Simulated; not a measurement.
# Ir6Hf2, r2SCAN: a self-consistent calculation at fixed positions

Program: an electronic-structure code (development build), plane waves with its own PAW datasets. The cell is strained, with displaced atoms. It was generated, and needn't be a real material.

## Input

Lengths are in Å, energies in eV and positions fractional. Keys for the starting density, mixing and convergence are left out.

```yaml
crystal:
  lattice:
    - [4.001501, -0.141654, -3.981035]
    - [-0.139193, 3.945818, 0.002461]
    - [3.993121, -0.136731, 3.972655]
  atoms:
    - { symbol: Ir, position: [0.237098, 0.511465, 0.77947] }
    - { symbol: Ir, position: [0.729442, 0.519219, 0.277758] }
    - { symbol: Ir, position: [0.014572, 0.993839, 0.485029] }
    - { symbol: Ir, position: [0.520813, 0.981337, 0.004249] }
    - { symbol: Ir, position: [0.241289, 0.460282, 0.249192] }
    - { symbol: Ir, position: [0.752512, 0.477383, 0.75025] }
    - { symbol: Hf, position: [0.989905, 0.995119, 0.993093] }
    - { symbol: Hf, position: [0.48793, 0.993627, 0.503611] }
kpoints:
  mp_grid: { grid: [3, 5, 3], shift: [0.0, 0.5, 0.0] }
magnetization:
  spin_polarized: false
scf:
  occupations: { method: fermi_dirac, width: 0.0337 }
  lower_state_search: "off"
hamiltonian:
  pseudopotentials: { kind: paw }
  xc: r2scan
basis:
  ecutwfc: 500
```

## Result

- Free energy: -103164.0792 eV per cell, -12895.5099 eV per atom (its zero depends on the PAW datasets)
- Energy extrapolated to zero smearing: -103164.0677 eV per cell
- Valence electrons: 154
- k-points at the start of the run: 23
- Spin: not polarised

Electrons near each atom are the smooth valence density's integral over a sphere (radii in Å: Ir 1.40, Hf 1.40). The spheres may overlap, only waves up to 11 Å⁻¹ are summed, and the values aren't ionic charges.

| Atom | Electrons |
|---|---|
| Ir 1 | 16.17 |
| Ir 2 | 16.18 |
| Ir 3 | 16.17 |
| Ir 4 | 16.15 |
| Ir 5 | 16.18 |
| Ir 6 | 16.16 |
| Hf 7 | 24.32 |
| Hf 8 | 24.27 |

Long-wave Fourier components of the smooth valence density, as its integral over the cell times exp(-iG·r), in electrons:

| h k l | d, Å | Re | Im |
|---|---|---|---|
| 1 0 0 | 5.639 | 0.41 | 0.23 |
| 0 0 1 | 5.628 | 0.30 | -0.26 |
| 1 0 1 | 3.990 | 15.8 | 2.82 |
| 1 0 -1 | 3.977 | 17.0 | -0.56 |
| 0 1 0 | 3.939 | 16.3 | 0.93 |
| 1 -1 0 | 3.308 | 1.69 | 1.35 |
| 0 1 -1 | 3.303 | 0.38 | 0.94 |
| 0 1 1 | 3.156 | -0.78 | 0.22 |
| 1 1 0 | 3.155 | -1.81 | -1.19 |
| 1 -1 1 | 2.907 | 14.8 | 0.72 |
| 2 0 0 | 2.820 | 14.3 | -4.18 |
| 0 0 2 | 2.814 | 15.6 | 8.51 |
| 1 -1 -1 | 2.800 | 14.0 | 15.2 |
| 1 1 -1 | 2.797 | 14.7 | 3.94 |

This state isn't known to be the ground state.
